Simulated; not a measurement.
# Na2O2C2N2, PBE: a self-consistent calculation at fixed positions

Program: an electronic-structure code (development build), plane waves with its own PAW datasets. The cell is strained, with displaced atoms. It was generated, and needn't be a real material.

## Input

Lengths are in Å, energies in eV and positions fractional. Keys for the starting density, mixing and convergence are left out.

```yaml
crystal:
  lattice:
    - [2.479927, -4.806763, -2.931624]
    - [-0.000208, 1.910594, -2.99401]
    - [4.484092, 3.352631, -0.034594]
  atoms:
    - { symbol: Na, position: [0.261607, 0.262786, 0.494295] }
    - { symbol: Na, position: [0.749762, 0.742034, 0.50359] }
    - { symbol: O, position: [0.464438, 0.628868, 0.759966] }
    - { symbol: O, position: [0.957901, 0.132709, 0.762647] }
    - { symbol: C, position: [0.497243, 0.504544, 0.983897] }
    - { symbol: C, position: [0.991727, 0.018402, 0.976727] }
    - { symbol: "N", position: [0.044529, 0.895396, 0.245465] }
    - { symbol: "N", position: [0.527825, 0.383988, 0.219597] }
kpoints:
  mp_grid: { grid: [3, 5, 4], shift: [0.0, 0.5, 0.5] }
magnetization:
  spin_polarized: false
scf:
  occupations: { method: fermi_dirac }
  lower_state_search: "off"
hamiltonian:
  pseudopotentials: { kind: paw }
  xc: pbe
basis:
  ecutwfc: 420
```

## Result

- Free energy: -5378.0687 eV per cell, -672.2586 eV per atom (its zero depends on the PAW datasets)
- Energy extrapolated to zero smearing: -5378.0687 eV per cell
- Valence electrons: 48
- k-points at the start of the run: 30
- Spin: not polarised

Electrons near each atom are the smooth valence density's integral over a sphere (radii in Å: Na 1.40, O 0.95, C 1.06, N 1.02). The spheres may overlap, only waves up to 11 Å⁻¹ are summed, and the values aren't ionic charges.

| Atom | Electrons |
|---|---|
| Na 1 | 8.33 |
| Na 2 | 8.30 |
| O 3 | 6.08 |
| O 4 | 6.15 |
| C 5 | 5.59 |
| C 6 | 5.34 |
| N 7 | 4.87 |
| N 8 | 5.23 |

Long-wave Fourier components of the smooth valence density, as its integral over the cell times exp(-iG·r), in electrons:

| h k l | d, Å | Re | Im |
|---|---|---|---|
| 1 0 0 | 6.087 | -0.80 | -0.14 |
| 0 0 1 | 5.236 | -7.75 | 2.28 |
| 1 0 -1 | 4.286 | 1.04 | 0.17 |
| 1 0 1 | 3.714 | -1.08 | 0.24 |
| 0 1 1 | 3.371 | -0.04 | -0.88 |
| 0 1 0 | 3.355 | -0.90 | -0.48 |
| 2 0 0 | 3.043 | 5.08 | 2.43 |
| 1 -1 -1 | 3.031 | 4.92 | 0.09 |
| 1 1 0 | 2.976 | 4.43 | -1.26 |
| 1 -1 0 | 2.902 | 25.4 | 2.47 |
| 1 1 1 | 2.874 | 25.8 | 1.19 |
| 2 0 -1 | 2.813 | 24.7 | -2.98 |
| 0 0 2 | 2.618 | 2.03 | 0.58 |
| 1 0 -2 | 2.541 | -1.34 | -0.94 |

This state isn't known to be the ground state.
